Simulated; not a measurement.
# I6Y2, PBE: a self-consistent calculation at fixed positions

Program: an electronic-structure code (development build), plane waves with its own PAW datasets. The cell is strained, with displaced atoms. It was generated, and needn't be a real material.

## Input

Lengths are in Å, energies in eV and positions fractional. Keys for the starting density, mixing and convergence are left out.

```yaml
crystal:
  lattice:
    - [7.593287, 0.079091, 0.014269]
    - [-3.728148, 6.517538, 0.063346]
    - [-3.760546, 2.22181, 7.055521]
  atoms:
    - { symbol: I, position: [0.088266, 0.550348, 0.24448] }
    - { symbol: I, position: [0.425086, 0.199714, 0.284889] }
    - { symbol: I, position: [0.739824, 0.857225, 0.281338] }
    - { symbol: I, position: [0.940701, 0.438604, 0.750177] }
    - { symbol: I, position: [0.584622, 0.777396, 0.778691] }
    - { symbol: I, position: [0.268224, 0.053007, 0.733992] }
    - { symbol: "Y", position: [0.197349, 0.833942, 0.529352] }
    - { symbol: "Y", position: [0.794227, 0.202708, 0.502086] }
kpoints:
  mp_grid: { grid: [3, 3, 3], shift: [0.5, 0.5, 0.0] }
magnetization:
  spin_polarized: false
scf:
  occupations: { method: fermi_dirac }
  lower_state_search: "off"
hamiltonian:
  pseudopotentials: { kind: paw }
  xc: pbe
basis:
  ecutwfc: 420
```

## Result

- Free energy: -52783.8751 eV per cell, -6597.9844 eV per atom (its zero depends on the PAW datasets)
- Energy extrapolated to zero smearing: -52783.8751 eV per cell
- Valence electrons: 124
- k-points at the start of the run: 14
- Spin: not polarised

Electrons near each atom are the smooth valence density's integral over a sphere (radii in Å: I 1.40, Y 1.40). The spheres may overlap, only waves up to 11 Å⁻¹ are summed, and the values aren't ionic charges.

| Atom | Electrons |
|---|---|
| I 1 | 15.08 |
| I 2 | 15.28 |
| I 3 | 15.09 |
| I 4 | 15.18 |
| I 5 | 15.16 |
| I 6 | 15.20 |
| Y 7 | 8.99 |
| Y 8 | 8.88 |

Long-wave Fourier components of the smooth valence density, as the integral over the cell of the density times exp(-iG·r), in electrons:

| h k l | d, Å | Re | Im |
|---|---|---|---|
| 0 0 1 | 7.038 | -22.7 | 2.08 |
| 1 0 0 | 6.351 | 3.06 | -1.37 |
| 1 -1 -1 | 6.236 | 9.52 | 13.3 |
| 0 1 0 | 6.223 | 9.57 | 5.67 |
| 0 1 1 | 5.623 | -13.5 | 8.74 |
| 1 0 -1 | 5.580 | -6.95 | -0.26 |
| 1 -1 0 | 5.523 | -19.7 | -3.24 |
| 1 0 1 | 4.158 | 0.16 | 1.83 |
| 1 -1 -2 | 4.116 | 3.89 | -8.01 |
| 0 1 -1 | 4.069 | -6.50 | 0.69 |
| 1 1 0 | 3.822 | -35.2 | -4.89 |
| 2 -1 -1 | 3.796 | -25.6 | 7.04 |
| 1 -2 -1 | 3.754 | -5.79 | 12.1 |
| 0 1 2 | 3.585 | 2.51 | -3.23 |

This state isn't known to be the ground state.
